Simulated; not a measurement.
# W8Hf4, r2SCAN: a self-consistent calculation at fixed positions

Program: an electronic-structure code (development build), plane waves with its own PAW datasets. The cell is disordered. It was generated, and needn't be a real material.

## Input

Lengths are in Å, energies in eV and positions fractional. Keys for the starting density, mixing and convergence are left out.

```yaml
crystal:
  lattice:
    - [6.44385, 0.014599, -0.702652]
    - [0.844485, 6.190754, 0.123772]
    - [0.403896, -0.347254, 6.205569]
  atoms:
    - { symbol: W, position: [0.249316, 0.204601, 0.252451] }
    - { symbol: W, position: [0.680778, 0.512916, 0.30931] }
    - { symbol: W, position: [0.014325, 0.500123, 0.576043] }
    - { symbol: W, position: [0.919731, 0.922477, 0.649419] }
    - { symbol: W, position: [0.30506, 0.312929, 0.843166] }
    - { symbol: W, position: [0.275431, 0.618557, 0.299078] }
    - { symbol: W, position: [0.628248, 0.139026, 0.08778] }
    - { symbol: W, position: [0.946484, 0.441196, 0.00508] }
    - { symbol: Hf, position: [0.342501, 0.939866, 0.590741] }
    - { symbol: Hf, position: [0.678243, 0.310787, 0.685925] }
    - { symbol: Hf, position: [0.503136, 0.736432, 0.963141] }
    - { symbol: Hf, position: [0.00842, 0.908112, 0.086096] }
kpoints:
  mp_grid: { grid: [3, 3, 3], shift: [0.5, 0.5, 0.5] }
magnetization:
  spin_polarized: false
scf:
  occupations: { method: fermi_dirac }
  lower_state_search: "off"
hamiltonian:
  pseudopotentials: { kind: paw }
  xc: r2scan
basis:
  ecutwfc: 500
```

## Result

- Free energy: -146095.4477 eV per cell, -12174.6206 eV per atom (its zero depends on the PAW datasets)
- Energy extrapolated to zero smearing: -146095.2553 eV per cell
- Valence electrons: 216
- k-points at the start of the run: 14
- Spin: not polarised

Electrons near each atom are the smooth valence density's integral over a sphere (radii in Å: W 1.40, Hf 1.40). The spheres may overlap, only waves up to 11 Å⁻¹ are summed, and the values aren't ionic charges.

| Atom | Electrons |
|---|---|
| W 1 | 12.58 |
| W 2 | 12.61 |
| W 3 | 12.58 |
| W 4 | 12.29 |
| W 5 | 12.65 |
| W 6 | 12.67 |
| W 7 | 12.52 |
| W 8 | 12.55 |
| Hf 9 | 24.18 |
| Hf 10 | 24.35 |
| Hf 11 | 24.05 |
| Hf 12 | 24.16 |

Long-wave Fourier components of the smooth valence density, as its integral over the cell times exp(-iG·r), in electrons:

| h k l | d, Å | Re | Im |
|---|---|---|---|
| 1 0 0 | 6.418 | -8.60 | -6.21 |
| 0 0 1 | 6.221 | 16.8 | 11.5 |
| 0 1 0 | 6.191 | 3.88 | 1.69 |
| 1 1 0 | 4.786 | 19.9 | -16.3 |
| 1 0 -1 | 4.560 | 11.9 | 21.6 |
| 0 1 -1 | 4.435 | -8.80 | 7.04 |
| 1 0 1 | 4.379 | -11.1 | -3.55 |
| 0 1 1 | 4.343 | 15.9 | 14.6 |
| 1 -1 0 | 4.186 | -12.9 | -20.9 |
| 1 1 -1 | 3.882 | -2.76 | 6.36 |
| 1 1 1 | 3.711 | 10.1 | 6.95 |
| 1 -1 -1 | 3.492 | 19.2 | 43.9 |
| 1 -1 1 | 3.453 | 29.7 | 2.90 |
| 2 0 0 | 3.209 | 8.88 | 3.47 |

This state isn't known to be the ground state.
